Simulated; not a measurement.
# W4Mg4Pt2O4, PBE +U: a self-consistent calculation at fixed positions

Program: an electronic-structure code (development build), plane waves with its own PAW datasets. The cell is a stack of two films. It was generated, and needn't be a real material.

## Input

Lengths are in Å, energies in eV and positions fractional. Keys for the starting density, mixing and convergence are left out.

```yaml
crystal:
  lattice:
    - [4.484783, -0.011558, 0.025918]
    - [-0.012863, 4.876988, 0.183842]
    - [0.081787, 0.521274, 14.541127]
  atoms:
    - { symbol: W, position: [0.800128, 0.995354, 0.094838] }
    - { symbol: W, position: [0.821111, 0.010561, 0.490536] }
    - { symbol: W, position: [0.791982, 0.632339, 0.288436] }
    - { symbol: W, position: [0.838378, 0.670005, 0.670587] }
    - { symbol: Mg, position: [0.300598, 0.501686, 0.097381] }
    - { symbol: Mg, position: [0.291619, 0.544801, 0.486629] }
    - { symbol: Mg, position: [0.307331, 0.136206, 0.287639] }
    - { symbol: Mg, position: [0.319927, 0.116098, 0.675767] }
    - { symbol: Pt, position: [0.982465, 0.265029, 0.854661] }
    - { symbol: Pt, position: [0.490656, 0.728132, 0.942187] }
    - { symbol: O, position: [0.226565, 0.611021, 0.832381] }
    - { symbol: O, position: [0.728538, 0.905913, 0.84815] }
    - { symbol: O, position: [0.724325, 0.364123, 0.944503] }
    - { symbol: O, position: [0.214957, 0.082926, 0.939759] }
kpoints:
  mp_grid: { grid: [4, 4, 2], shift: [0.0, 0.5, 0.0] }
magnetization:
  spin_polarized: false
scf:
  occupations: { method: fermi_dirac }
  lower_state_search: "off"
hamiltonian:
  pseudopotentials: { kind: paw }
  xc: pbe
  hubbard:
    projectors: all-electron-ortho-atomic
    sites:
      - { species: W, l: d, u_eff: 2.48 }
      - { species: O, l: p, u_eff: 1.79 }
basis:
  ecutwfc: 420
```

## Result

- Free energy: -76506.9905 eV per cell, -5464.7850 eV per atom (its zero depends on the PAW datasets)
- Energy extrapolated to zero smearing: -76506.7968 eV per cell
- Valence electrons: 156
- k-points at the start of the run: 16
- Spin: not polarised

Electrons near each atom are the smooth valence density's integral over a sphere (radii in Å: W 1.40, Mg 1.40, Pt 1.40, O 0.95). The spheres may overlap, only waves up to 11 Å⁻¹ are summed, and the values aren't ionic charges.

| Atom | Electrons |
|---|---|
| W 1 | 11.74 |
| W 2 | 11.80 |
| W 3 | 11.77 |
| W 4 | 11.78 |
| Mg 5 | 8.81 |
| Mg 6 | 8.69 |
| Mg 7 | 8.68 |
| Mg 8 | 8.66 |
| Pt 9 | 17.54 |
| Pt 10 | 17.14 |
| O 11 | 5.54 |
| O 12 | 5.62 |
| O 13 | 5.67 |
| O 14 | 5.67 |

Eigenvalues of the Hubbard occupation matrices (for one spin):

- W 1 5d: 0.12 0.18 0.50 0.69 0.88
- W 2 5d: 0.17 0.30 0.58 0.64 0.85
- W 3 5d: 0.16 0.19 0.61 0.69 0.86
- W 4 5d: 0.12 0.24 0.40 0.77 0.89
- O 11 2p: 0.74 0.81 0.89
- O 12 2p: 0.69 0.82 0.91
- O 13 2p: 0.69 0.82 0.91
- O 14 2p: 0.69 0.84 0.89

Long-wave Fourier components of the smooth valence density, as its integral over the cell times exp(-iG·r), in electrons:

| h k l | d, Å | Re | Im |
|---|---|---|---|
| 0 0 1 | 14.510 | 24.1 | 17.5 |
| 0 0 2 | 7.255 | 9.60 | 19.6 |
| 0 1 0 | 4.867 | 2.42 | 7.21 |
| 0 0 3 | 4.837 | -3.98 | 19.3 |
| 0 1 1 | 4.720 | 0.07 | -1.29 |
| 0 1 -1 | 4.516 | -3.60 | -2.26 |
| 1 0 0 | 4.484 | 4.72 | 7.21 |
| 1 0 1 | 4.299 | -5.66 | 7.36 |
| 1 0 -1 | 4.271 | -8.32 | -7.79 |
| 0 1 2 | 4.187 | 8.26 | 1.34 |
| 0 1 -2 | 3.911 | -2.45 | 9.14 |
| 1 0 2 | 3.835 | -10.6 | 2.58 |
| 1 0 -2 | 3.795 | -11.4 | -2.01 |
| 0 0 4 | 3.628 | -7.26 | 4.08 |

This state isn't known to be the ground state.
